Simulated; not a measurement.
# Gd3Pd7P4, revPBE +U: a self-consistent calculation at fixed positions

Program: an electronic-structure code (development build), plane waves with its own PAW datasets. The cell matches entry 8102941 of the Crystallography Open Database, at 0.988 times its volume per atom.

## Input

Lengths are in Å, energies in eV and positions fractional. Keys for the starting density, mixing and convergence are left out.

```yaml
crystal:
  lattice:
    - [7.64340665, 1.99152875, 0.0]
    - [7.64340665, -1.99152875, 0.0]
    - [5.47646003, 0.0, -7.5765642]
  atoms:
    - { symbol: Gd, position: [0.68046, 0.68046, 0.31632] }
    - { symbol: Gd, position: [0.31954, 0.31954, 0.68368] }
    - { symbol: Gd, position: [0.0, 0.0, 0.0] }
    - { symbol: Pd, position: [0.50957, 0.50957, 0.26382] }
    - { symbol: Pd, position: [0.49043, 0.49043, 0.73618] }
    - { symbol: Pd, position: [0.30562, 0.30562, 0.36016] }
    - { symbol: Pd, position: [0.69438, 0.69438, 0.63984] }
    - { symbol: Pd, position: [0.1664, 0.1664, 0.08757] }
    - { symbol: Pd, position: [0.8336, 0.8336, 0.91243] }
    - { symbol: Pd, position: [0.0, 0.0, 0.5] }
    - { symbol: P, position: [0.34016, 0.34016, 0.0642] }
    - { symbol: P, position: [0.65984, 0.65984, 0.9358] }
    - { symbol: P, position: [0.10537, 0.10537, 0.608] }
    - { symbol: P, position: [0.89463, 0.89463, 0.392] }
kpoints:
  mp_grid: { grid: [5, 5, 3], shift: [0.5, 0.5, 0.5] }
magnetization:
  spin_polarized: false
scf:
  occupations: { method: fermi_dirac, width: 0.0329 }
hamiltonian:
  pseudopotentials: { kind: paw }
  xc: revpbe
  hubbard:
    projectors: all-electron-ortho-atomic
    sites: [{ species: Gd, l: f, u_eff: 6.17 }]
basis:
  ecutwfc: 420
```

## Result

- Free energy: -79886.7773 eV per cell, -5706.1984 eV per atom (its zero depends on the PAW datasets)
- Energy extrapolated to zero smearing: -79886.7639 eV per cell
- Valence electrons: 200
- k-points at the start of the run: 38 (the crystal's symmetry wasn't imposed)
- Spin: not polarised

Electrons near each atom are the smooth valence density's integral over a sphere (radii in Å: Gd 1.40, Pd 1.40, P 1.39). The spheres may overlap, only waves up to 11 Å⁻¹ are summed, and the values aren't ionic charges.

| Atom | Electrons |
|---|---|
| Gd 1 | 16.10 |
| Gd 2 | 16.10 |
| Gd 3 | 16.00 |
| Pd 4 | 17.51 |
| Pd 5 | 17.51 |
| Pd 6 | 17.50 |
| Pd 7 | 17.50 |
| Pd 8 | 17.48 |
| Pd 9 | 17.48 |
| Pd 10 | 17.54 |
| P 11 | 4.81 |
| P 12 | 4.81 |
| P 13 | 4.91 |
| P 14 | 4.91 |

Eigenvalues of the Hubbard occupation matrices (for one spin):

- Gd 1 4f: 0.00 0.00 0.00 0.96 0.97 0.97 0.98
- Gd 2 4f: 0.00 0.00 0.00 0.96 0.97 0.97 0.98
- Gd 3 4f: 0.00 0.00 0.00 0.94 0.96 0.98 0.99

Long-wave Fourier components of the smooth valence density, as its integral over the cell times exp(-iG·r), in electrons:

| h k l | d, Å | Re | Im |
|---|---|---|---|
| 0 0 1 | 7.577 | -8.13 | 0.00 |
| 1 1 1 | 7.349 | -14.8 | 0.00 |
| 1 1 0 | 6.195 | 1.59 | 0.00 |
| 1 1 2 | 4.672 | -19.2 | 0.00 |
| 1 1 -1 | 3.822 | 16.7 | 0.00 |
| 0 1 0 | 3.792 | -5.96 | 0.00 |
| 1 0 0 | 3.792 | -5.96 | 0.00 |
| 0 0 2 | 3.788 | -5.50 | 0.00 |
| 2 2 1 | 3.734 | -7.80 | 0.00 |
| 2 2 2 | 3.674 | 17.2 | 0.00 |
| 0 1 1 | 3.664 | 8.11 | 0.01 |
| 1 0 1 | 3.664 | 8.11 | -0.01 |
| 0 1 -1 | 3.171 | 24.7 | 0.00 |
| 1 0 -1 | 3.171 | 24.7 | 0.00 |

This state isn't known to be the ground state.
